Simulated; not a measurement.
# Lu2Br2O2, r2SCAN: a self-consistent calculation at fixed positions

Program: an electronic-structure code (development build), plane waves with its own PAW datasets. The cell matches entry 2214421 of the Crystallography Open Database, at 1.022 times its volume per atom.

## Input

Lengths are in Å, energies in eV and positions fractional. Keys for the starting density, mixing and convergence are left out.

```yaml
crystal:
  lattice:
    - [3.792501, 0.0, 0.0]
    - [0.0, 3.792501, 0.0]
    - [0.0, 0.0, 8.415914]
  atoms:
    - { symbol: Lu, position: [0.75, 0.75, 0.36724] }
    - { symbol: Lu, position: [0.25, 0.25, 0.63276] }
    - { symbol: Br, position: [0.25, 0.25, 0.1718] }
    - { symbol: Br, position: [0.75, 0.75, 0.8282] }
    - { symbol: O, position: [0.75, 0.25, 0.5] }
    - { symbol: O, position: [0.25, 0.75, 0.5] }
kpoints:
  mp_grid: { grid: [5, 5, 2], shift: [0.5, 0.5, 0.5] }
magnetization:
  spin_polarized: false
scf:
  occupations: { method: fermi_dirac }
  lower_state_search: "off"
hamiltonian:
  pseudopotentials: { kind: paw }
  xc: r2scan
basis:
  ecutwfc: 500
```

## Result

- Free energy: -36223.9359 eV per cell, -6037.3226 eV per atom (its zero depends on the PAW datasets)
- Energy extrapolated to zero smearing: -36223.9359 eV per cell
- Valence electrons: 76
- k-points at the start of the run: 6
- Spin: not polarised

Electrons near each atom are the smooth valence density's integral over a sphere (radii in Å: Lu 1.40, Br 1.40, O 0.95). The spheres may overlap, only waves up to 11 Å⁻¹ are summed, and the values aren't ionic charges.

| Atom | Electrons |
|---|---|
| Lu 1 | 22.97 |
| Lu 2 | 22.97 |
| Br 3 | 6.14 |
| Br 4 | 6.14 |
| O 5 | 5.83 |
| O 6 | 5.83 |

Long-wave Fourier components of the smooth valence density, as its integral over the cell times exp(-iG·r), in electrons:

| h k l | d, Å | Re | Im |
|---|---|---|---|
| 0 0 1 | 8.416 | -37.2 | 0.00 |
| 0 0 2 | 4.208 | 1.90 | 0.00 |
| 0 1 1 | 3.458 | 20.9 | 0.00 |
| 0 1 -1 | 3.458 | -20.9 | 0.00 |
| 1 0 1 | 3.458 | 20.9 | 0.00 |
| 1 0 -1 | 3.458 | -20.9 | 0.00 |
| 0 1 2 | 2.817 | -37.3 | 0.00 |
| 0 1 -2 | 2.817 | 37.3 | 0.00 |
| 1 0 2 | 2.817 | -37.3 | 0.00 |
| 1 0 -2 | 2.817 | 37.3 | 0.00 |
| 0 0 3 | 2.805 | 12.9 | 0.00 |
| 1 1 0 | 2.682 | -28.1 | 0.00 |
| 1 -1 0 | 2.682 | 28.1 | 0.00 |
| 1 1 1 | 2.555 | 10.9 | 0.00 |

This state isn't known to be the ground state.
